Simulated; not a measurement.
# I4Tl2Ag2, r2SCANh: a self-consistent calculation at fixed positions

Program: an electronic-structure code (development build), plane waves with its own PAW datasets. The cell is strained, with displaced atoms. It was generated, and needn't be a real material.

## Input

Lengths are in Å, energies in eV and positions fractional. Keys for the starting density, mixing and convergence are left out.

```yaml
crystal:
  lattice:
    - [-4.194462, 4.100854, 3.908325]
    - [4.162695, -4.061261, 3.830631]
    - [4.186021, 4.05282, -3.865219]
  atoms:
    - { symbol: I, position: [0.695562, 0.194439, 0.87583] }
    - { symbol: I, position: [0.175828, 0.312139, 0.499027] }
    - { symbol: I, position: [0.324339, 0.825079, 0.152463] }
    - { symbol: I, position: [0.817798, 0.696059, 0.504355] }
    - { symbol: Tl, position: [0.251715, 0.251972, 0.999222] }
    - { symbol: Tl, position: [0.754643, 0.749316, 0.007019] }
    - { symbol: Ag, position: [0.243019, 0.758397, 0.513052] }
    - { symbol: Ag, position: [0.73924, 0.239235, 0.498904] }
kpoints:
  mp_grid: { grid: [2, 2, 2], shift: [0, 0, 0] }
magnetization:
  spin_polarized: false
scf:
  occupations: { method: fermi_dirac }
hamiltonian:
  pseudopotentials: { kind: paw }
  xc: r2scanh
basis:
  ecutwfc: 500
```

## Result

The hybrid ran on the mesh above. Its free energy and density were then corrected to a 3×3×3 mesh, by adding the change that an r2SCAN run showed between the two meshes.

- Free energy: -68239.1409 eV per cell, -8529.8926 eV per atom (its zero depends on the PAW datasets)
- Valence electrons: 132
- k-points at the start of the run: 8
- Spin: not polarised

Electrons near each atom are the smooth valence density's integral over a sphere (radii in Å: I 1.40, Tl 1.40, Ag 1.40). The spheres may overlap, only waves up to 11 Å⁻¹ are summed, and the values aren't ionic charges.

| Atom | Electrons |
|---|---|
| I 1 | 15.11 |
| I 2 | 15.10 |
| I 3 | 15.12 |
| I 4 | 15.11 |
| Tl 5 | 11.13 |
| Tl 6 | 11.13 |
| Ag 7 | 17.94 |
| Ag 8 | 17.96 |

Long-wave Fourier components of the smooth valence density, as its integral over the cell times exp(-iG·r), in electrons:

| h k l | d, Å | Re | Im |
|---|---|---|---|
| 1 -1 0 | 5.839 | -21.4 | -1.01 |
| 0 0 1 | 5.827 | -22.8 | -0.51 |
| 1 0 -1 | 5.699 | -0.49 | -0.12 |
| 0 1 0 | 5.652 | 3.04 | -0.44 |
| 1 0 0 | 5.642 | 0.91 | 0.94 |
| 0 1 -1 | 5.584 | -3.24 | -0.54 |
| 1 -1 -1 | 4.174 | 14.1 | 0.22 |
| 1 -1 1 | 4.077 | 14.6 | 0.56 |
| 1 1 -1 | 3.869 | 2.35 | -3.62 |
| 2 -1 -1 | 3.368 | -28.8 | -1.55 |
| 1 0 -2 | 3.351 | 31.7 | 3.10 |
| 0 1 1 | 3.344 | 25.8 | -3.35 |
| 1 -2 0 | 3.336 | -32.5 | -2.10 |
| 2 -1 0 | 3.330 | 28.8 | 0.72 |

This state isn't known to be the ground state.
